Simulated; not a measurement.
# Rh5B4Eu2, r2SCAN: a self-consistent calculation at fixed positions

Program: an electronic-structure code (development build), plane waves with its own PAW datasets. The cell matches entry 1511735 of the Crystallography Open Database, at 0.995 times its volume per atom.

## Input

Lengths are in Å, energies in eV and positions fractional. Keys for the starting density, mixing and convergence are left out.

```yaml
crystal:
  lattice:
    - [0.0, 4.94940281, 5.60988898]
    - [2.74179143, 0.0, 5.60988898]
    - [2.74179143, 4.94940281, 0.0]
  atoms:
    - { symbol: Rh, position: [0.5, 0.5, 0.5] }
    - { symbol: B, position: [0.468, 0.792, 0.208] }
    - { symbol: B, position: [0.792, 0.468, 0.532] }
    - { symbol: B, position: [0.532, 0.208, 0.792] }
    - { symbol: B, position: [0.208, 0.532, 0.468] }
    - { symbol: Rh, position: [0.25, 0.25, 0.25] }
    - { symbol: Rh, position: [0.75, 0.75, 0.75] }
    - { symbol: Eu, position: [0.14271, 0.14271, 0.85729] }
    - { symbol: Eu, position: [0.85729, 0.85729, 0.14271] }
    - { symbol: Rh, position: [0.0, 0.0, 0.5] }
    - { symbol: Rh, position: [0.5, 0.5, 0.0] }
kpoints:
  mp_grid: { grid: [4, 4, 4], shift: [0.0, 0.5, 0.5] }
magnetization:
  spin_polarized: false
scf:
  occupations: { method: fermi_dirac, width: 0.1434 }
  lower_state_search: standard
hamiltonian:
  pseudopotentials: { kind: paw }
  xc: r2scan
basis:
  ecutwfc: 500
```

## Result

- Free energy: -50256.7156 eV per cell, -4568.7923 eV per atom (its zero depends on the PAW datasets)
- Energy extrapolated to zero smearing: -50256.4847 eV per cell
- Valence electrons: 131
- k-points at the start of the run: 15
- Spin: not polarised

Electrons near each atom are the smooth valence density's integral over a sphere (radii in Å: Rh 1.40, B 1.15, Eu 1.40). The spheres may overlap, only waves up to 11 Å⁻¹ are summed, and the values aren't ionic charges.

| Atom | Electrons |
|---|---|
| Rh 1 | 16.63 |
| B 2 | 3.06 |
| B 3 | 3.06 |
| B 4 | 3.06 |
| B 5 | 3.06 |
| Rh 6 | 16.84 |
| Rh 7 | 16.84 |
| Eu 8 | 14.75 |
| Eu 9 | 14.75 |
| Rh 10 | 16.66 |
| Rh 11 | 16.66 |

Long-wave Fourier components of the smooth valence density, as its integral over the cell times exp(-iG·r), in electrons:

| h k l | d, Å | Re | Im |
|---|---|---|---|
| 1 1 0 | 5.610 | 8.05 | 0.00 |
| 1 0 1 | 4.949 | -20.0 | 0.00 |
| 0 1 0 | 4.411 | -0.91 | 0.00 |
| 1 1 1 | 4.411 | -0.91 | 0.00 |
| 0 0 1 | 4.411 | -0.91 | 0.00 |
| 1 0 0 | 4.411 | -0.91 | 0.00 |
| 0 1 -1 | 3.711 | 7.68 | 0.00 |
| 2 1 1 | 3.711 | 7.68 | 0.00 |
| 1 2 0 | 2.949 | -25.4 | 0.00 |
| 2 2 1 | 2.949 | -25.4 | 0.00 |
| 1 1 -1 | 2.949 | -25.4 | 0.00 |
| 2 1 0 | 2.949 | -25.4 | 0.00 |
| 2 2 0 | 2.805 | 29.2 | 0.00 |
| 0 1 1 | 2.742 | -7.51 | 0.00 |

This state isn't known to be the ground state.
